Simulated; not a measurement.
# Fe4B4, LDA: a self-consistent calculation at fixed positions

Program: an electronic-structure code (development build), plane waves with its own PAW datasets. The cell is strained, with displaced atoms. It was generated, and needn't be a real material.

## Input

Lengths are in Å, energies in eV and positions fractional. Keys for the starting density, mixing and convergence are left out.

```yaml
crystal:
  lattice:
    - [4.102748, 0.01481, -0.011766]
    - [0.020079, 5.445027, 0.006576]
    - [-0.008553, 0.003526, 2.943248]
  atoms:
    - { symbol: Fe, position: [0.126576, 0.163847, 0.213928], spin: 4, spin_axis: [1.0, 0.0, 0.0] }
    - { symbol: Fe, position: [0.831304, 0.831078, 0.746638], spin: 4, spin_axis: [-0.5, 0.86602, 0.0] }
    - { symbol: Fe, position: [0.594056, 0.306181, 0.718732], spin: 4, spin_axis: [-0.49999, -0.86603, 0.0] }
    - { symbol: Fe, position: [0.400018, 0.637731, 0.288322], spin: 4, spin_axis: [1.0, 1.0e-05, 0.0] }
    - { symbol: B, position: [0.623475, 0.033643, 0.27811] }
    - { symbol: B, position: [0.414127, 0.965336, 0.737496] }
    - { symbol: B, position: [0.104203, 0.470316, 0.724112] }
    - { symbol: B, position: [0.906421, 0.555102, 0.254512] }
kpoints:
  mp_grid: { grid: [5, 4, 6], shift: [0.5, 0.5, 0.0] }
magnetization:
  noncollinear: true
  spin_orbit: false
scf:
  occupations: { method: gaussian, width: 0.1642 }
hamiltonian:
  pseudopotentials: { kind: paw }
  xc: lda
basis:
  ecutwfc: 420
```

## Result

- Free energy: -18280.9994 eV per cell, -2285.1249 eV per atom (its zero depends on the PAW datasets)
- Energy extrapolated to zero smearing: -18280.9564 eV per cell
- Valence electrons: 76
- k-points at the start of the run: 60
- Spin: spinor wavefunctions
- Total spin moment of the cell: about (4.0, -2.2, 0.0) μB

Electrons near each atom are the smooth valence density's integral over a sphere (radii in Å: Fe 1.40, B 1.15). The spheres may overlap, only waves up to 11 Å⁻¹ are summed, and the values aren't ionic charges. The spin moments are the program's own, under a smooth weight round each atom that overlaps its neighbours', so an atom can show some of a neighbour's spin and they needn't add up to the total.

| Atom | Electrons | Spin moment (x, y, z), μB |
|---|---|---|
| Fe 1 | 16.34 | 1.15, -0.61, 0.00 |
| Fe 2 | 16.79 | 0.62, -0.33, 0.00 |
| Fe 3 | 16.56 | 1.17, -0.62, 0.00 |
| Fe 4 | 16.50 | 1.11, -0.59, 0.00 |
| B 5 | 3.62 | 0.09, -0.05, 0.00 |
| B 6 | 3.60 | 0.07, -0.04, 0.00 |
| B 7 | 3.41 | 0.07, -0.04, 0.00 |
| B 8 | 3.38 | 0.06, -0.03, 0.00 |

Long-wave Fourier components of the smooth valence density, as its integral over the cell times exp(-iG·r), in electrons:

| h k l | d, Å | Re | Im |
|---|---|---|---|
| 0 1 0 | 5.445 | 0.21 | -1.91 |
| 1 0 0 | 4.103 | -5.89 | 1.98 |
| 1 1 0 | 3.288 | 7.11 | 3.48 |
| 1 -1 0 | 3.265 | 17.0 | 3.36 |
| 0 0 1 | 2.943 | -3.31 | 0.43 |
| 0 2 0 | 2.723 | -16.4 | -4.35 |
| 0 1 1 | 2.592 | 2.98 | 0.75 |
| 0 1 -1 | 2.587 | 3.78 | -5.04 |
| 1 0 -1 | 2.398 | 29.3 | 0.95 |
| 1 0 1 | 2.385 | -19.2 | -3.88 |
| 1 2 0 | 2.276 | -19.4 | -3.95 |
| 1 -2 0 | 2.261 | 22.5 | -4.53 |
| 1 1 -1 | 2.196 | 19.4 | 1.20 |
| 1 -1 -1 | 2.193 | -16.7 | 2.34 |

This state isn't known to be the ground state.
